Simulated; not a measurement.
# PPr, r2SCAN: a self-consistent calculation at fixed positions

Program: an electronic-structure code (development build), plane waves with its own PAW datasets. The cell is a known structure type with other elements put in, at an estimated volume. It was generated, and needn't be a real material.

## Input

Lengths are in Å, energies in eV and positions fractional. Keys for the starting density, mixing and convergence are left out.

```yaml
crystal:
  lattice:
    - [0.0, 2.936767, 2.936767]
    - [2.936767, 0.0, 2.936767]
    - [2.936767, 2.936767, 0.0]
  atoms:
    - { symbol: P, position: [0.0, 0.0, 0.0] }
    - { symbol: Pr, position: [0.5, 0.5, 0.5] }
kpoints:
  mp_grid: { grid: [5, 5, 5], shift: [0.0, 0.0, 0.0] }
magnetization:
  spin_polarized: false
scf:
  occupations: { method: fermi_dirac }
  lower_state_search: standard
hamiltonian:
  pseudopotentials: { kind: paw }
  xc: r2scan
basis:
  ecutwfc: 500
```

## Result

- Free energy: -7710.0553 eV per cell, -3855.0276 eV per atom (its zero depends on the PAW datasets)
- Energy extrapolated to zero smearing: -7709.9014 eV per cell
- Valence electrons: 18
- k-points at the start of the run: 10
- Spin: not polarised

Electrons near each atom are the smooth valence density's integral over a sphere (radii in Å: P 1.39, Pr 1.40). The spheres may overlap, only waves up to 11 Å⁻¹ are summed, and the values aren't ionic charges.

| Atom | Electrons |
|---|---|
| P 1 | 4.59 |
| Pr 2 | 10.35 |

Long-wave Fourier components of the smooth valence density, as its integral over the cell times exp(-iG·r), in electrons:

| h k l | d, Å | Re | Im |
|---|---|---|---|
| 0 0 1 | 3.391 | -4.15 | 0.00 |
| 0 1 0 | 3.391 | -4.15 | 0.00 |
| 1 0 0 | 3.391 | -4.15 | 0.00 |
| 1 1 1 | 3.391 | -4.15 | 0.00 |
| 0 1 1 | 2.937 | 7.12 | 0.00 |
| 1 0 1 | 2.937 | 7.12 | 0.00 |
| 1 1 0 | 2.937 | 7.12 | 0.00 |
| 0 1 -1 | 2.077 | 3.06 | 0.00 |
| 1 0 -1 | 2.077 | 3.06 | 0.00 |
| 1 1 2 | 2.077 | 3.06 | 0.00 |
| 1 -1 0 | 2.077 | 3.06 | 0.00 |
| 1 2 1 | 2.077 | 3.06 | 0.00 |
| 2 1 1 | 2.077 | 3.06 | 0.00 |
| 0 1 2 | 1.771 | -1.59 | 0.00 |

This state isn't known to be the ground state.
